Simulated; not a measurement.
# Cr2F6Na2, r2SCAN: a self-consistent calculation at fixed positions

Program: an electronic-structure code (development build), plane waves with its own PAW datasets. The cell is a known structure type with other elements put in, at an estimated volume. It was generated, and needn't be a real material.

## Input

Lengths are in Å, energies in eV and positions fractional. Keys for the starting density, mixing and convergence are left out.

```yaml
crystal:
  lattice:
    - [4.20275761, 0.0, 0.0]
    - [0.0, 4.20275761, 0.0]
    - [0.0, 0.0, 8.40551523]
  atoms:
    - { symbol: Cr, position: [0.0, 0.0, 0.0], spin: 4.0 }
    - { symbol: Cr, position: [0.0, 0.0, 0.5], spin: 4.0 }
    - { symbol: F, position: [0.5, 0.0, 0.0] }
    - { symbol: F, position: [0.5, 0.0, 0.5] }
    - { symbol: F, position: [0.0, 0.5, 0.0] }
    - { symbol: F, position: [0.0, 0.5, 0.5] }
    - { symbol: F, position: [0.0, 0.0, 0.25] }
    - { symbol: F, position: [0.0, 0.0, 0.75] }
    - { symbol: Na, position: [0.5, 0.5, 0.25] }
    - { symbol: Na, position: [0.5, 0.5, 0.75] }
kpoints:
  mp_grid: { grid: [4, 4, 2], shift: [0.0, 0.0, 0.5] }
magnetization:
  spin_polarized: true
scf:
  occupations: { method: fermi_dirac, width: 0.089 }
hamiltonian:
  pseudopotentials: { kind: paw }
  xc: r2scan
basis:
  ecutwfc: 500
```

## Result

- Free energy: -14610.5255 eV per cell, -1461.0526 eV per atom (its zero depends on the PAW datasets)
- Energy extrapolated to zero smearing: -14610.4987 eV per cell
- Valence electrons: 88
- k-points at the start of the run: 6
- Spin: collinear
- Total spin moment of the cell: about 8.0 μB

Electrons near each atom are the smooth valence density's integral over a sphere (radii in Å: Cr 1.40, F 0.96, Na 1.40). The spheres may overlap, only waves up to 11 Å⁻¹ are summed, and the values aren't ionic charges. The spin moments are the program's own, from other spheres that don't overlap.

| Atom | Electrons | Spin moment, μB |
|---|---|---|
| Cr 1 | 13.20 | 3.28 |
| Cr 2 | 13.20 | 3.28 |
| F 3 | 6.73 | 0.02 |
| F 4 | 6.73 | 0.02 |
| F 5 | 6.73 | 0.02 |
| F 6 | 6.73 | 0.02 |
| F 7 | 6.73 | 0.02 |
| F 8 | 6.73 | 0.02 |
| Na 9 | 8.05 | 0.00 |
| Na 10 | 8.05 | 0.00 |

Long-wave Fourier components of the smooth valence density, as its integral over the cell times exp(-iG·r), in electrons:

| h k l | d, Å | Re | Im |
|---|---|---|---|
| 0 0 2 | 4.203 | 19.9 | 0.00 |
| 0 1 0 | 4.203 | 19.9 | 0.00 |
| 1 0 0 | 4.203 | 19.9 | 0.00 |
| 0 1 2 | 2.972 | 20.8 | 0.00 |
| 0 1 -2 | 2.972 | 20.8 | 0.00 |
| 1 0 2 | 2.972 | 20.8 | 0.00 |
| 1 0 -2 | 2.972 | 20.8 | 0.00 |
| 1 1 0 | 2.972 | 20.8 | 0.00 |
| 1 -1 0 | 2.972 | 20.8 | 0.00 |
| 1 1 2 | 2.426 | -24.7 | 0.00 |
| 1 1 -2 | 2.426 | -24.7 | 0.00 |
| 1 -1 2 | 2.426 | -24.7 | 0.00 |
| 1 -1 -2 | 2.426 | -24.7 | 0.00 |
| 0 0 4 | 2.101 | 50.6 | 0.00 |

This state isn't known to be the ground state.
